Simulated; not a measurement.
# O7Li2Tm2La, a composed functional: a self-consistent calculation at fixed positions

Program: an electronic-structure code (development build), plane waves with its own PAW datasets. The cell is a known structure type with other elements put in, at an estimated volume. It was generated, and needn't be a real material.

## Input

Lengths are in Å, energies in eV and positions fractional. Keys for the starting density, mixing and convergence are left out.

```yaml
crystal:
  lattice:
    - [0.0, 4.122313, 0.0]
    - [4.122313, 0.0, 0.0]
    - [2.061156, 2.061156, -10.02431]
  atoms:
    - { symbol: O, position: [0.288, 0.288, 0.424] }
    - { symbol: O, position: [0.712, 0.712, 0.576] }
    - { symbol: O, position: [0.5, 0.5, 0.0] }
    - { symbol: Li, position: [0.75, 0.25, 0.5] }
    - { symbol: Li, position: [0.25, 0.75, 0.5] }
    - { symbol: O, position: [0.598, 0.098, 0.804] }
    - { symbol: O, position: [0.098, 0.598, 0.804] }
    - { symbol: O, position: [0.402, 0.902, 0.196] }
    - { symbol: O, position: [0.902, 0.402, 0.196] }
    - { symbol: Tm, position: [0.3872, 0.3872, 0.2256] }
    - { symbol: Tm, position: [0.6128, 0.6128, 0.7744] }
    - { symbol: La, position: [0.0, 0.0, 0.0] }
kpoints:
  mp_grid: { grid: [5, 5, 2], shift: [0.0, 0.0, 0.0] }
magnetization:
  spin_polarized: false
scf:
  occupations: { method: fermi_dirac }
hamiltonian:
  pseudopotentials: { kind: paw }
  xc: { exchange: r2scan, correlation: pbe }
basis:
  ecutwfc: 500
```

## Result

- Free energy: -36504.7392 eV per cell, -3042.0616 eV per atom (its zero depends on the PAW datasets)
- Energy extrapolated to zero smearing: -36504.5014 eV per cell
- Valence electrons: 105
- k-points at the start of the run: 26 (the crystal's symmetry wasn't imposed)
- Spin: not polarised

Electrons near each atom are the smooth valence density's integral over a sphere (radii in Å: O 0.95, Li 1.40, Tm 1.40, La 1.40). The spheres may overlap, only waves up to 11 Å⁻¹ are summed, and the values aren't ionic charges.

| Atom | Electrons |
|---|---|
| O 1 | 5.65 |
| O 2 | 5.65 |
| O 3 | 5.61 |
| Li 4 | 2.72 |
| Li 5 | 2.72 |
| O 6 | 5.69 |
| O 7 | 5.69 |
| O 8 | 5.69 |
| O 9 | 5.69 |
| Tm 10 | 21.47 |
| Tm 11 | 21.47 |
| La 12 | 7.95 |

Long-wave Fourier components of the smooth valence density, as its integral over the cell times exp(-iG·r), in electrons:

| h k l | d, Å | Re | Im |
|---|---|---|---|
| 0 0 1 | 10.024 | 14.1 | 0.00 |
| 0 0 2 | 5.012 | -30.5 | 0.00 |
| 0 1 0 | 4.038 | -29.2 | 0.00 |
| 1 0 0 | 4.038 | -29.2 | 0.00 |
| 0 1 1 | 4.038 | -29.2 | 0.00 |
| 1 0 1 | 4.038 | -29.2 | 0.00 |
| 0 1 -1 | 3.509 | 24.4 | 0.02 |
| 1 0 -1 | 3.509 | 24.4 | -0.02 |
| 0 1 2 | 3.509 | 24.4 | 0.02 |
| 1 0 2 | 3.509 | 24.4 | -0.02 |
| 0 0 3 | 3.341 | -27.0 | 0.00 |
| 1 -1 0 | 2.915 | 26.4 | 0.01 |
| 1 1 1 | 2.915 | 26.3 | 0.00 |
| 0 1 -2 | 2.874 | 19.0 | -0.01 |

This state isn't known to be the ground state.
